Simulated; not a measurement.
# Ba2Mo2Cd2, r2SCAN: a self-consistent calculation at fixed positions

Program: an electronic-structure code (development build), plane waves with its own PAW datasets. The cell is a known structure type with other elements put in, at an estimated volume. It was generated, and needn't be a real material.

## Input

Lengths are in Å, energies in eV and positions fractional. Keys for the starting density, mixing and convergence are left out.

```yaml
crystal:
  lattice:
    - [4.72838563, 0.0, 0.0]
    - [-2.36419282, 4.09490645, 0.0]
    - [0.0, 0.0, 9.45677126]
  atoms:
    - { symbol: Ba, position: [0.0, 0.0, 0.0] }
    - { symbol: Ba, position: [0.0, 0.0, 0.5] }
    - { symbol: Mo, position: [0.3333, 0.6667, 0.75] }
    - { symbol: Mo, position: [0.6666, 0.3333, 0.25] }
    - { symbol: Cd, position: [0.3333, 0.6667, 0.25] }
    - { symbol: Cd, position: [0.6666, 0.3333, 0.75] }
kpoints:
  mp_grid: { grid: [5, 5, 2], shift: [0.0, 0.0, 0.0] }
magnetization:
  spin_polarized: false
scf:
  occupations: { method: gaussian, width: 0.0104 }
  lower_state_search: "off"
hamiltonian:
  pseudopotentials: { kind: paw }
  xc: r2scan
basis:
  ecutwfc: 500
```

## Result

- Free energy: -38393.8372 eV per cell, -6398.9729 eV per atom (its zero depends on the PAW datasets)
- Energy extrapolated to zero smearing: -38393.8367 eV per cell
- Valence electrons: 88
- k-points at the start of the run: 18
- Spin: not polarised

Electrons near each atom are the smooth valence density's integral over a sphere (radii in Å: Ba 1.40, Mo 1.40, Cd 1.40). The spheres may overlap, only waves up to 11 Å⁻¹ are summed, and the values aren't ionic charges.

| Atom | Electrons |
|---|---|
| Ba 1 | 7.38 |
| Ba 2 | 7.38 |
| Mo 3 | 12.41 |
| Mo 4 | 12.41 |
| Cd 5 | 18.97 |
| Cd 6 | 18.97 |

Long-wave Fourier components of the smooth valence density, as its integral over the cell times exp(-iG·r), in electrons:

| h k l | d, Å | Re | Im |
|---|---|---|---|
| 0 0 2 | 4.728 | -43.0 | 0.00 |
| 0 1 0 | 4.095 | -15.2 | 0.00 |
| 1 -1 0 | 4.095 | -15.3 | -0.01 |
| 1 0 0 | 4.095 | -15.3 | -0.01 |
| 0 1 1 | 3.758 | 10.3 | 0.00 |
| 0 1 -1 | 3.758 | -10.3 | 0.00 |
| 1 -1 1 | 3.758 | 10.3 | 0.00 |
| 1 -1 -1 | 3.758 | -10.3 | 0.00 |
| 1 0 1 | 3.758 | -10.3 | 0.00 |
| 1 0 -1 | 3.758 | 10.3 | 0.00 |
| 0 1 2 | 3.095 | 28.8 | 0.00 |
| 0 1 -2 | 3.095 | 28.8 | 0.00 |
| 1 -1 2 | 3.095 | 28.8 | 0.01 |
| 1 -1 -2 | 3.095 | 28.8 | 0.01 |

This state isn't known to be the ground state.
